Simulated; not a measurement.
# Ca2F2Bi2S4, a composed functional: a self-consistent calculation at fixed positions

Program: an electronic-structure code (development build), plane waves with its own PAW datasets. The cell is a known structure type with other elements put in, at an estimated volume. It was generated, and needn't be a real material.

## Input

Lengths are in Å, energies in eV and positions fractional. Keys for the starting density, mixing and convergence are left out.

```yaml
crystal:
  lattice:
    - [3.990617, 0.0, 0.0]
    - [0.0, 3.990617, 0.0]
    - [0.0, 0.0, 13.51468]
  atoms:
    - { symbol: Ca, position: [0.25, 0.25, 0.1025] }
    - { symbol: Ca, position: [0.75, 0.75, 0.8975] }
    - { symbol: F, position: [0.75, 0.25, 0.0] }
    - { symbol: F, position: [0.25, 0.75, 0.0] }
    - { symbol: Bi, position: [0.25, 0.25, 0.6286] }
    - { symbol: Bi, position: [0.75, 0.75, 0.3714] }
    - { symbol: S, position: [0.25, 0.25, 0.379] }
    - { symbol: S, position: [0.75, 0.75, 0.621] }
    - { symbol: S, position: [0.25, 0.25, 0.811] }
    - { symbol: S, position: [0.75, 0.75, 0.189] }
kpoints:
  mp_grid: { grid: [3, 3, 1], shift: [0, 0, 0] }
magnetization:
  spin_polarized: false
scf:
  occupations: { method: fermi_dirac }
hamiltonian:
  pseudopotentials: { kind: paw }
  xc:
    exchange: pbe
    correlation: pbe
    exx: [{ coeff: 0.264, omega: 0.836 }, { coeff: 0.073 }]
basis:
  ecutwfc: 420
```

## Result

The hybrid ran on the mesh above. Its free energy and density were then corrected to a 5×5×2 mesh, by adding the change that a PBE run showed between the two meshes.

- Free energy: -33672.0579 eV per cell, -3367.2058 eV per atom (its zero depends on the PAW datasets)
- Valence electrons: 88
- k-points at the start of the run: 3
- Spin: not polarised

Electrons near each atom are the smooth valence density's integral over a sphere (radii in Å: Ca 1.40, F 0.96, Bi 1.40, S 1.32). The spheres may overlap, only waves up to 11 Å⁻¹ are summed, and the values aren't ionic charges.

| Atom | Electrons |
|---|---|
| Ca 1 | 8.32 |
| Ca 2 | 8.32 |
| F 3 | 6.75 |
| F 4 | 6.75 |
| Bi 5 | 12.68 |
| Bi 6 | 12.68 |
| S 7 | 5.29 |
| S 8 | 5.29 |
| S 9 | 5.37 |
| S 10 | 5.37 |

Long-wave Fourier components of the smooth valence density, as its integral over the cell times exp(-iG·r), in electrons:

| h k l | d, Å | Re | Im |
|---|---|---|---|
| 0 0 1 | 13.515 | 5.31 | 0.00 |
| 0 0 2 | 6.757 | 10.1 | 0.00 |
| 0 0 3 | 4.505 | 21.4 | 0.00 |
| 0 1 1 | 3.827 | 7.88 | 0.00 |
| 0 1 -1 | 3.827 | -7.88 | 0.00 |
| 1 0 1 | 3.827 | 7.88 | 0.00 |
| 1 0 -1 | 3.827 | -7.88 | 0.00 |
| 0 1 2 | 3.436 | -18.6 | 0.00 |
| 0 1 -2 | 3.436 | 18.6 | 0.00 |
| 1 0 2 | 3.436 | -18.6 | 0.00 |
| 1 0 -2 | 3.436 | 18.6 | 0.00 |
| 0 0 4 | 3.379 | -21.8 | 0.00 |
| 0 1 3 | 2.987 | -6.33 | 0.00 |
| 0 1 -3 | 2.987 | 6.33 | 0.00 |

This state isn't known to be the ground state.
